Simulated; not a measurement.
# CoZn17O18, PBE: a self-consistent calculation at fixed positions

Program: an electronic-structure code (development build), plane waves with its own PAW datasets. The cell is a crystal's, with a point defect. It was generated, and needn't be a real material.

## Input

Lengths are in Å, energies in eV and positions fractional. Keys for the starting density, mixing and convergence are left out.

```yaml
crystal:
  lattice:
    - [9.7242462, 0.0, 0.0]
    - [-4.8621231, 8.42144424, 0.0]
    - [0.0, 0.0, 5.23488587]
  atoms:
    - { symbol: Co, position: [0.111111111, 0.888888889, 0.0], spin: 3.0 }
    - { symbol: Zn, position: [0.111111111, 0.222222222, 0.0] }
    - { symbol: Zn, position: [0.111111111, 0.555555556, 0.0] }
    - { symbol: Zn, position: [0.444444444, 0.888888889, 0.0] }
    - { symbol: Zn, position: [0.444444444, 0.222222222, 0.0] }
    - { symbol: Zn, position: [0.444444444, 0.555555556, 0.0] }
    - { symbol: Zn, position: [0.777777778, 0.888888889, 0.0] }
    - { symbol: Zn, position: [0.777777778, 0.222222222, 0.0] }
    - { symbol: Zn, position: [0.777777778, 0.555555556, 0.0] }
    - { symbol: Zn, position: [0.222222222, 0.777777778, 0.5] }
    - { symbol: Zn, position: [0.222222222, 0.111111111, 0.5] }
    - { symbol: Zn, position: [0.222222222, 0.444444444, 0.5] }
    - { symbol: Zn, position: [0.555555556, 0.777777778, 0.5] }
    - { symbol: Zn, position: [0.555555556, 0.111111111, 0.5] }
    - { symbol: Zn, position: [0.555555556, 0.444444444, 0.5] }
    - { symbol: Zn, position: [0.888888889, 0.777777778, 0.5] }
    - { symbol: Zn, position: [0.888888889, 0.111111111, 0.5] }
    - { symbol: Zn, position: [0.888888889, 0.444444444, 0.5] }
    - { symbol: O, position: [0.111111111, 0.888888889, 0.395185228] }
    - { symbol: O, position: [0.111111111, 0.222222222, 0.379] }
    - { symbol: O, position: [0.111111111, 0.555555556, 0.379] }
    - { symbol: O, position: [0.444444444, 0.888888889, 0.379] }
    - { symbol: O, position: [0.444444444, 0.222222222, 0.379] }
    - { symbol: O, position: [0.444444444, 0.555555556, 0.379] }
    - { symbol: O, position: [0.777777778, 0.888888889, 0.379] }
    - { symbol: O, position: [0.777777778, 0.222222222, 0.379] }
    - { symbol: O, position: [0.777777778, 0.555555556, 0.379] }
    - { symbol: O, position: [0.226987163, 0.773012837, 0.873810979] }
    - { symbol: O, position: [0.226987163, 0.120640993, 0.873810979] }
    - { symbol: O, position: [0.222222222, 0.444444444, 0.879] }
    - { symbol: O, position: [0.555555556, 0.777777778, 0.879] }
    - { symbol: O, position: [0.555555556, 0.111111111, 0.879] }
    - { symbol: O, position: [0.555555556, 0.444444444, 0.879] }
    - { symbol: O, position: [0.879359007, 0.773012837, 0.873810979] }
    - { symbol: O, position: [0.888888889, 0.111111111, 0.879] }
    - { symbol: O, position: [0.888888889, 0.444444444, 0.879] }
kpoints:
  mp_grid: { grid: [2, 2, 4], shift: [0.0, 0.0, 0.0] }
magnetization:
  spin_polarized: true
scf:
  occupations: { method: fermi_dirac, width: 0.0621 }
hamiltonian:
  pseudopotentials: { kind: paw }
  xc: pbe
basis:
  ecutwfc: 420
```

## Result

- Free energy: -71768.2001 eV per cell, -1993.5611 eV per atom (its zero depends on the PAW datasets)
- Energy extrapolated to zero smearing: -71768.1873 eV per cell
- Valence electrons: 329
- k-points at the start of the run: 6
- Spin: collinear

Electrons near each atom are the smooth valence density's integral over a sphere (radii in Å: Co 1.39, Zn 1.40, O 0.95). The spheres may overlap, only waves up to 11 Å⁻¹ are summed, and the values aren't ionic charges. The spin moments are the program's own, from other spheres that don't overlap.

| Atom | Electrons | Spin moment, μB |
|---|---|---|
| Co 1 | 16.37 | 2.42 |
| Zn 2 | 11.87 | 0.00 |
| Zn 3 | 11.87 | 0.00 |
| Zn 4 | 11.87 | 0.00 |
| Zn 5 | 11.87 | 0.00 |
| Zn 6 | 11.83 | 0.00 |
| Zn 7 | 11.87 | 0.00 |
| Zn 8 | 11.83 | 0.00 |
| Zn 9 | 11.87 | 0.00 |
| Zn 10 | 11.90 | 0.01 |
| Zn 11 | 11.90 | 0.01 |
| Zn 12 | 11.83 | 0.00 |
| Zn 13 | 11.83 | 0.00 |
| Zn 14 | 11.83 | 0.00 |
| Zn 15 | 11.83 | 0.00 |
| Zn 16 | 11.90 | 0.01 |
| Zn 17 | 11.83 | 0.00 |
| Zn 18 | 11.83 | 0.00 |
| O 19 | 5.72 | 0.07 |
| O 20 | 5.72 | 0.00 |
| O 21 | 5.72 | 0.00 |
| O 22 | 5.72 | 0.00 |
| O 23 | 5.72 | 0.00 |
| O 24 | 5.72 | 0.00 |
| O 25 | 5.72 | 0.00 |
| O 26 | 5.72 | 0.00 |
| O 27 | 5.72 | 0.00 |
| O 28 | 5.72 | 0.08 |
| O 29 | 5.72 | 0.08 |
| O 30 | 5.72 | 0.01 |
| O 31 | 5.72 | 0.01 |
| O 32 | 5.72 | 0.00 |
| O 33 | 5.72 | 0.01 |
| O 34 | 5.72 | 0.08 |
| O 35 | 5.72 | 0.00 |
| O 36 | 5.72 | 0.00 |

Long-wave Fourier components of the smooth valence density, as its integral over the cell times exp(-iG·r), in electrons:

| h k l | d, Å | Re | Im |
|---|---|---|---|
| 0 1 0 | 8.421 | 3.12 | 2.90 |
| 1 0 0 | 8.421 | 3.12 | -2.90 |
| 1 -1 0 | 8.421 | 0.95 | -4.15 |
| 0 0 1 | 5.235 | 3.89 | 0.81 |
| 1 1 0 | 4.862 | 3.76 | 0.00 |
| 1 -2 0 | 4.862 | -1.88 | -3.26 |
| 2 -1 0 | 4.862 | -1.88 | -3.26 |
| 0 1 1 | 4.446 | 2.39 | 2.46 |
| 0 1 -1 | 4.446 | 2.98 | 2.31 |
| 1 0 1 | 4.446 | 2.98 | -2.31 |
| 1 0 -1 | 4.446 | 2.39 | -2.46 |
| 1 -1 1 | 4.446 | 0.93 | -3.30 |
| 1 -1 -1 | 4.446 | 0.51 | -3.74 |
| 0 2 0 | 4.211 | -0.03 | 3.73 |

This state isn't known to be the ground state.
